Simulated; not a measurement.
# Sc2Ba2Si2, r2SCAN with spin-orbit coupling: a self-consistent calculation at fixed positions

Program: an electronic-structure code (development build), plane waves with its own PAW datasets. The cell is a known structure type with other elements put in, at an estimated volume. It was generated, and needn't be a real material.

## Input

Lengths are in Å, energies in eV and positions fractional. Keys for the starting density, mixing and convergence are left out.

```yaml
crystal:
  lattice:
    - [4.649494, 0.0, 0.0]
    - [0.0, 4.649494, 0.0]
    - [0.0, 0.0, 7.937422]
  atoms:
    - { symbol: Sc, position: [0.0, 0.0, 0.0] }
    - { symbol: Sc, position: [0.5, 0.5, 0.0] }
    - { symbol: Ba, position: [0.5, 0.0, 0.661] }
    - { symbol: Ba, position: [0.0, 0.5, 0.339] }
    - { symbol: Si, position: [0.5, 0.0, 0.206] }
    - { symbol: Si, position: [0.0, 0.5, 0.794] }
kpoints:
  mp_grid: { grid: [4, 4, 3], shift: [0.5, 0.5, 0.0] }
magnetization:
  noncollinear: true
  spin_orbit: true
scf:
  occupations: { method: fermi_dirac, width: 0.0237 }
hamiltonian:
  pseudopotentials: { kind: paw_fr }
  xc: r2scan
basis:
  ecutwfc: 500
```

## Result

- Free energy: -17462.7669 eV per cell, -2910.4611 eV per atom (its zero depends on the PAW datasets)
- Energy extrapolated to zero smearing: -17462.7603 eV per cell
- Valence electrons: 50
- k-points at the start of the run: 6
- Spin: spinor wavefunctions, with every site's spin moment under 0.01 μB

Electrons near each atom are the smooth valence density's integral over a sphere (radii in Å: Sc 1.40, Ba 1.40, Si 1.40). The spheres may overlap, only waves up to 11 Å⁻¹ are summed, and the values aren't ionic charges.

| Atom | Electrons |
|---|---|
| Sc 1 | 9.50 |
| Sc 2 | 9.50 |
| Ba 3 | 7.40 |
| Ba 4 | 7.40 |
| Si 5 | 3.28 |
| Si 6 | 3.28 |

Long-wave Fourier components of the smooth valence density, as its integral over the cell times exp(-iG·r), in electrons:

| h k l | d, Å | Re | Im |
|---|---|---|---|
| 0 0 1 | 7.937 | 13.1 | 0.00 |
| 0 1 1 | 4.012 | 0.00 | 4.73 |
| 0 1 -1 | 4.012 | 0.00 | -4.73 |
| 1 0 1 | 4.012 | 0.00 | -4.73 |
| 1 0 -1 | 4.012 | 0.00 | 4.73 |
| 0 0 2 | 3.969 | 7.19 | 0.00 |
| 1 1 0 | 3.288 | 2.62 | 0.00 |
| 1 -1 0 | 3.288 | 2.62 | 0.00 |
| 1 1 1 | 3.037 | 15.8 | 0.00 |
| 1 1 -1 | 3.037 | 15.8 | 0.00 |
| 1 -1 1 | 3.037 | 15.8 | 0.00 |
| 1 -1 -1 | 3.037 | 15.8 | 0.00 |
| 0 1 2 | 3.019 | 0.00 | -7.44 |
| 0 1 -2 | 3.019 | 0.00 | 7.44 |

A later search on this cell and these settings reached a state 23 meV per atom lower, so the state above isn't the ground state.
